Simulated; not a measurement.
# Au6In2, r2SCAN: a self-consistent calculation at fixed positions

Program: an electronic-structure code (development build), plane waves with its own PAW datasets. The cell is strained, with displaced atoms. It was generated, and needn't be a real material.

## Input

Lengths are in Å, energies in eV and positions fractional. Keys for the starting density, mixing and convergence are left out.

```yaml
crystal:
  lattice:
    - [5.798901, 0.013998, -0.00329]
    - [0.011329, 4.718698, -0.003255]
    - [-0.0029, -0.003544, 5.137445]
  atoms:
    - { symbol: Au, position: [0.025246, 0.502346, 0.650063] }
    - { symbol: Au, position: [0.501954, 0.963183, 0.330897] }
    - { symbol: In, position: [0.008016, 0.020998, 0.339587] }
    - { symbol: In, position: [0.459777, 0.488758, 0.673985] }
    - { symbol: Au, position: [0.274433, 0.002048, 0.861897] }
    - { symbol: Au, position: [0.74201, 0.018696, 0.828774] }
    - { symbol: Au, position: [0.735007, 0.530141, 0.168118] }
    - { symbol: Au, position: [0.244021, 0.515683, 0.175427] }
kpoints:
  mp_grid: { grid: [3, 4, 4], shift: [0.5, 0.0, 0.0] }
magnetization:
  spin_polarized: false
scf:
  occupations: { method: cold, width: 0.0142 }
  lower_state_search: "off"
hamiltonian:
  pseudopotentials: { kind: paw }
  xc: r2scan
basis:
  ecutwfc: 500
```

## Result

- Free energy: -90204.6312 eV per cell, -11275.5789 eV per atom (its zero depends on the PAW datasets)
- Energy extrapolated to zero smearing: -90204.6312 eV per cell
- Valence electrons: 140
- k-points at the start of the run: 26
- Spin: not polarised

Electrons near each atom are the smooth valence density's integral over a sphere (radii in Å: Au 1.40, In 1.40). The spheres may overlap, only waves up to 11 Å⁻¹ are summed, and the values aren't ionic charges.

| Atom | Electrons |
|---|---|
| Au 1 | 17.99 |
| Au 2 | 18.02 |
| In 3 | 11.50 |
| In 4 | 11.62 |
| Au 5 | 18.01 |
| Au 6 | 17.91 |
| Au 7 | 17.94 |
| Au 8 | 18.03 |

Long-wave Fourier components of the smooth valence density, as its integral over the cell times exp(-iG·r), in electrons:

| h k l | d, Å | Re | Im |
|---|---|---|---|
| 1 0 0 | 5.799 | -4.15 | -5.57 |
| 0 0 1 | 5.137 | 5.41 | -2.48 |
| 0 1 0 | 4.719 | -0.23 | 4.14 |
| 1 0 -1 | 3.848 | -5.72 | -5.68 |
| 1 0 1 | 3.843 | -2.75 | 7.17 |
| 1 1 0 | 3.669 | -11.6 | 0.80 |
| 1 -1 0 | 3.651 | -11.5 | 7.92 |
| 0 1 -1 | 3.478 | -3.55 | -7.85 |
| 0 1 1 | 3.473 | 10.2 | 8.32 |
| 1 1 -1 | 2.988 | 12.4 | -2.99 |
| 1 1 1 | 2.983 | -4.33 | -2.43 |
| 1 -1 1 | 2.977 | 3.50 | -9.28 |
| 1 -1 -1 | 2.976 | 4.22 | -2.02 |
| 2 0 0 | 2.899 | -8.87 | -1.73 |

This state isn't known to be the ground state.
